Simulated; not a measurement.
# NbF6Li2, r2SCAN +U: a self-consistent calculation at fixed positions

Program: an electronic-structure code (development build), plane waves with its own PAW datasets. The cell is strained, with displaced atoms. It was generated, and needn't be a real material.

## Input

Lengths are in Å, energies in eV and positions fractional. Keys for the starting density, mixing and convergence are left out.

```yaml
crystal:
  lattice:
    - [2.493326, 4.299435, -0.019509]
    - [-2.513077, 4.310838, 0.018561]
    - [-0.035414, -0.000509, 4.495489]
  atoms:
    - { symbol: Nb, position: [0.986828, 0.971351, 0.982519] }
    - { symbol: F, position: [0.356459, 0.596023, 0.221561] }
    - { symbol: F, position: [0.99192, 0.31454, 0.280132] }
    - { symbol: F, position: [0.684712, 0.963329, 0.273527] }
    - { symbol: F, position: [0.947742, 0.693897, 0.765602] }
    - { symbol: F, position: [0.687566, 0.359042, 0.717397] }
    - { symbol: F, position: [0.380164, 0.008358, 0.721079] }
    - { symbol: Li, position: [0.298487, 0.367937, 0.525344] }
    - { symbol: Li, position: [0.688595, 0.685862, 0.474573] }
kpoints:
  mp_grid: { grid: [4, 4, 4], shift: [0.5, 0.5, 0.0] }
magnetization:
  spin_polarized: true
scf:
  occupations: { method: fermi_dirac, width: 0.0201 }
hamiltonian:
  pseudopotentials: { kind: paw }
  xc: r2scan
  hubbard:
    projectors: all-electron-ortho-atomic
    sites: [{ species: Nb, l: d, u_eff: 0.71 }]
    double_counting: amf
basis:
  ecutwfc: 500
```

## Result

- Free energy: -9842.3922 eV per cell, -1093.5991 eV per atom (its zero depends on the PAW datasets)
- Energy extrapolated to zero smearing: -9842.3922 eV per cell
- Valence electrons: 61
- k-points at the start of the run: 32
- Spin: collinear
- Total spin moment of the cell: about 1.0 μB

Electrons near each atom are the smooth valence density's integral over a sphere (radii in Å: Nb 1.40, F 0.96, Li 1.40). The spheres may overlap, only waves up to 11 Å⁻¹ are summed, and the values aren't ionic charges. The spin moments are the program's own, from other spheres that don't overlap.

| Atom | Electrons | Spin moment, μB |
|---|---|---|
| Nb 1 | 11.46 | 0.39 |
| F 2 | 6.73 | 0.02 |
| F 3 | 6.74 | -0.01 |
| F 4 | 6.79 | 0.03 |
| F 5 | 6.85 | -0.01 |
| F 6 | 6.74 | 0.03 |
| F 7 | 6.73 | 0.01 |
| Li 8 | 3.74 | 0.00 |
| Li 9 | 4.91 | 0.00 |

Eigenvalues of the Hubbard occupation matrices (spin up; spin down):

- Nb 1 4d: 0.17 0.19 0.24 0.28 0.97; 0.13 0.16 0.17 0.24 0.26

Long-wave Fourier components of the smooth valence density, as its integral over the cell times exp(-iG·r), in electrons:

| h k l | d, Å | Re | Im |
|---|---|---|---|
| 0 0 1 | 4.495 | 1.73 | 0.91 |
| 0 1 0 | 4.336 | 4.95 | 1.79 |
| 1 0 0 | 4.319 | 5.93 | 5.35 |
| 1 1 0 | 4.305 | 3.18 | 2.50 |
| 0 1 1 | 3.142 | 6.10 | 5.92 |
| 1 0 -1 | 3.136 | 9.90 | -1.11 |
| 1 1 -1 | 3.110 | 8.78 | 5.25 |
| 1 1 1 | 3.109 | 11.1 | 1.87 |
| 0 1 -1 | 3.100 | 7.76 | 1.54 |
| 1 0 1 | 3.094 | 6.71 | -1.24 |
| 1 -1 0 | 2.503 | -0.03 | 1.57 |
| 1 2 0 | 2.495 | -14.4 | -0.52 |
| 2 1 0 | 2.485 | -1.47 | 0.44 |
| 0 0 2 | 2.248 | -17.9 | -0.08 |

This state isn't known to be the ground state.
